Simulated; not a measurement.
# Zn2P2Ca, a composed functional: a self-consistent calculation at fixed positions

Program: an electronic-structure code (development build), plane waves with its own PAW datasets. The cell is a known structure type with other elements put in, at an estimated volume, with no exact symmetry. It was generated, and needn't be a real material.

## Input

Lengths are in Å, energies in eV and positions fractional. Keys for the starting density, mixing and convergence are left out.

```yaml
crystal:
  lattice:
    - [1.96013205, 3.47606367, 0.02967909]
    - [-2.04497373, 3.52504671, 0.01774226]
    - [0.02020666, 0.04635014, 6.80345304]
  atoms:
    - { symbol: Zn, position: [0.354125, 0.31923, 0.635562] }
    - { symbol: Zn, position: [0.654158, 0.688886, 0.376784] }
    - { symbol: P, position: [0.336168, 0.329759, 0.260465] }
    - { symbol: P, position: [0.661902, 0.673923, 0.750128] }
    - { symbol: Ca, position: [0.984203, 0.009393, 0.99264] }
kpoints:
  mp_grid: { grid: [5, 5, 3], shift: [0.0, 0.0, 0.5] }
magnetization:
  spin_polarized: false
scf:
  occupations: { method: fermi_dirac }
  lower_state_search: "off"
hamiltonian:
  pseudopotentials: { kind: paw }
  xc:
    exchange: { pbe: { weight: 1.0, kappa: 1.038, mu: 0.1976 } }
    correlation: pbe
basis:
  ecutwfc: 420
```

## Result

- Free energy: -9944.7917 eV per cell, -1988.9583 eV per atom (its zero depends on the PAW datasets)
- Energy extrapolated to zero smearing: -9944.7911 eV per cell
- Valence electrons: 44
- k-points at the start of the run: 38
- Spin: not polarised

Electrons near each atom are the smooth valence density's integral over a sphere (radii in Å: Zn 1.40, P 1.39, Ca 1.40). The spheres may overlap, only waves up to 11 Å⁻¹ are summed, and the values aren't ionic charges.

| Atom | Electrons |
|---|---|
| Zn 1 | 11.32 |
| Zn 2 | 11.31 |
| P 3 | 4.63 |
| P 4 | 4.68 |
| Ca 5 | 8.50 |

Long-wave Fourier components of the smooth valence density, as its integral over the cell times exp(-iG·r), in electrons:

| h k l | d, Å | Re | Im |
|---|---|---|---|
| 0 0 1 | 6.803 | -6.78 | 0.97 |
| 0 1 0 | 3.513 | -3.25 | -0.16 |
| 1 1 0 | 3.499 | -5.41 | 0.74 |
| 1 0 0 | 3.440 | -6.87 | 0.89 |
| 0 0 2 | 3.401 | 0.51 | 0.98 |
| 1 1 1 | 3.129 | 4.54 | 0.79 |
| 0 1 1 | 3.123 | 18.4 | -0.96 |
| 0 1 -1 | 3.119 | 2.57 | -0.61 |
| 1 1 -1 | 3.095 | 19.1 | -0.34 |
| 1 0 1 | 3.085 | 19.3 | -0.17 |
| 1 0 -1 | 3.055 | 5.81 | 0.40 |
| 1 1 2 | 2.456 | 18.7 | -1.15 |
| 0 1 2 | 2.445 | -7.55 | 1.44 |
| 0 1 -2 | 2.442 | 19.3 | 0.06 |

This state isn't known to be the ground state.
